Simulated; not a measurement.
# Sb2Be2Na2, PBE: a self-consistent calculation at fixed positions

Program: an electronic-structure code (development build), plane waves with its own PAW datasets. The cell is strained, with displaced atoms. It was generated, and needn't be a real material.

## Input

Lengths are in Å, energies in eV and positions fractional. Keys for the starting density, mixing and convergence are left out.

```yaml
crystal:
  lattice:
    - [4.160266, -0.016108, 0.002955]
    - [-2.094083, 3.568124, -0.017129]
    - [0.006647, -0.040646, 9.316496]
  atoms:
    - { symbol: Sb, position: [0.323173, 0.672611, 0.248849] }
    - { symbol: Sb, position: [0.628101, 0.352162, 0.766751] }
    - { symbol: Be, position: [0.363363, 0.743179, 0.764183] }
    - { symbol: Be, position: [0.638274, 0.392043, 0.240042] }
    - { symbol: Na, position: [0.020057, 0.986969, 0.979322] }
    - { symbol: Na, position: [0.011131, 0.033357, 0.497651] }
kpoints:
  mp_grid: { grid: [5, 5, 2], shift: [0.5, 0.5, 0.5] }
magnetization:
  spin_polarized: false
scf:
  occupations: { method: fermi_dirac }
  lower_state_search: "off"
hamiltonian:
  pseudopotentials: { kind: paw }
  xc: pbe
basis:
  ecutwfc: 420
```

## Result

- Free energy: -16127.6371 eV per cell, -2687.9395 eV per atom (its zero depends on the PAW datasets)
- Energy extrapolated to zero smearing: -16127.6284 eV per cell
- Valence electrons: 52
- k-points at the start of the run: 25
- Spin: not polarised

Electrons near each atom are the smooth valence density's integral over a sphere (radii in Å: Sb 1.40, Be 1.31, Na 1.40). The spheres may overlap, only waves up to 11 Å⁻¹ are summed, and the values aren't ionic charges.

| Atom | Electrons |
|---|---|
| Sb 1 | 13.33 |
| Sb 2 | 13.37 |
| Be 3 | 1.95 |
| Be 4 | 1.93 |
| Na 5 | 8.29 |
| Na 6 | 8.21 |

Long-wave Fourier components of the smooth valence density, as the integral over the cell of the density times exp(-iG·r), in electrons:

| h k l | d, Å | Re | Im |
|---|---|---|---|
| 0 0 1 | 9.316 | 1.79 | 0.89 |
| 0 0 2 | 4.658 | -10.7 | 4.58 |
| 1 -1 0 | 3.604 | 5.74 | -2.56 |
| 1 0 0 | 3.580 | 1.41 | -3.19 |
| 0 1 0 | 3.560 | 2.47 | 0.24 |
| 1 -1 1 | 3.368 | 16.1 | 1.00 |
| 1 -1 -1 | 3.355 | -16.9 | -7.69 |
| 1 0 -1 | 3.345 | 13.6 | 1.88 |
| 1 0 1 | 3.338 | -15.4 | -1.32 |
| 0 1 -1 | 3.335 | -15.7 | 1.21 |
| 0 1 1 | 3.316 | 14.4 | 1.36 |
| 0 0 3 | 3.105 | -3.82 | 2.72 |
| 1 -1 2 | 2.858 | 21.3 | 2.63 |
| 1 0 -2 | 2.843 | 23.9 | -0.28 |

This state isn't known to be the ground state.
